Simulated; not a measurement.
# Au4La4Mg2, PBE: a self-consistent calculation at fixed positions

Program: an electronic-structure code (development build), plane waves with its own PAW datasets. The cell is a known structure type with other elements put in, at an estimated volume. It was generated, and needn't be a real material.

## Input

Lengths are in Å, energies in eV and positions fractional. Keys for the starting density, mixing and convergence are left out.

```yaml
crystal:
  lattice:
    - [8.267721, 0.0, 0.0]
    - [0.0, 8.267721, 0.0]
    - [0.0, 0.0, 4.136626]
  atoms:
    - { symbol: Au, position: [0.3805, 0.8805, 0.0] }
    - { symbol: Au, position: [0.1195, 0.3805, 0.0] }
    - { symbol: Au, position: [0.6195, 0.1195, 0.0] }
    - { symbol: Au, position: [0.8805, 0.6195, 0.0] }
    - { symbol: La, position: [0.17368, 0.67368, 0.5] }
    - { symbol: La, position: [0.32632, 0.17368, 0.5] }
    - { symbol: La, position: [0.82632, 0.32632, 0.5] }
    - { symbol: La, position: [0.67368, 0.82632, 0.5] }
    - { symbol: Mg, position: [0.0, 0.0, 0.0] }
    - { symbol: Mg, position: [0.5, 0.5, 0.0] }
kpoints:
  mp_grid: { grid: [2, 2, 4], shift: [0.0, 0.0, 0.0] }
magnetization:
  spin_polarized: false
scf:
  occupations: { method: gaussian, width: 0.0331 }
  lower_state_search: "off"
hamiltonian:
  pseudopotentials: { kind: paw }
  xc: pbe
basis:
  ecutwfc: 420
```

## Result

- Free energy: -81452.2928 eV per cell, -8145.2293 eV per atom (its zero depends on the PAW datasets)
- Energy extrapolated to zero smearing: -81452.2909 eV per cell
- Valence electrons: 140
- k-points at the start of the run: 9
- Spin: not polarised

Electrons near each atom are the smooth valence density's integral over a sphere (radii in Å: Au 1.40, La 1.40, Mg 1.40). The spheres may overlap, only waves up to 11 Å⁻¹ are summed, and the values aren't ionic charges.

| Atom | Electrons |
|---|---|
| Au 1 | 17.88 |
| Au 2 | 17.88 |
| Au 3 | 17.88 |
| Au 4 | 17.88 |
| La 5 | 8.16 |
| La 6 | 8.16 |
| La 7 | 8.16 |
| La 8 | 8.16 |
| Mg 9 | 8.78 |
| Mg 10 | 8.78 |

Long-wave Fourier components of the smooth valence density, as its integral over the cell times exp(-iG·r), in electrons:

| h k l | d, Å | Re | Im |
|---|---|---|---|
| 1 1 0 | 5.846 | -24.6 | 0.00 |
| 1 -1 0 | 5.846 | -24.6 | 0.00 |
| 0 0 1 | 4.137 | 50.1 | 0.00 |
| 0 2 0 | 4.134 | 6.01 | 0.00 |
| 2 0 0 | 4.134 | 6.01 | 0.00 |
| 1 2 0 | 3.697 | 21.7 | 0.00 |
| 1 -2 0 | 3.697 | -21.7 | 0.00 |
| 2 1 0 | 3.697 | -21.7 | 0.00 |
| 2 -1 0 | 3.697 | 21.7 | 0.00 |
| 1 1 1 | 3.377 | -8.56 | 0.00 |
| 1 1 -1 | 3.377 | -8.56 | 0.00 |
| 1 -1 1 | 3.377 | -8.56 | 0.00 |
| 1 -1 -1 | 3.377 | -8.56 | 0.00 |
| 0 2 1 | 2.924 | 25.7 | 0.00 |

This state isn't known to be the ground state.
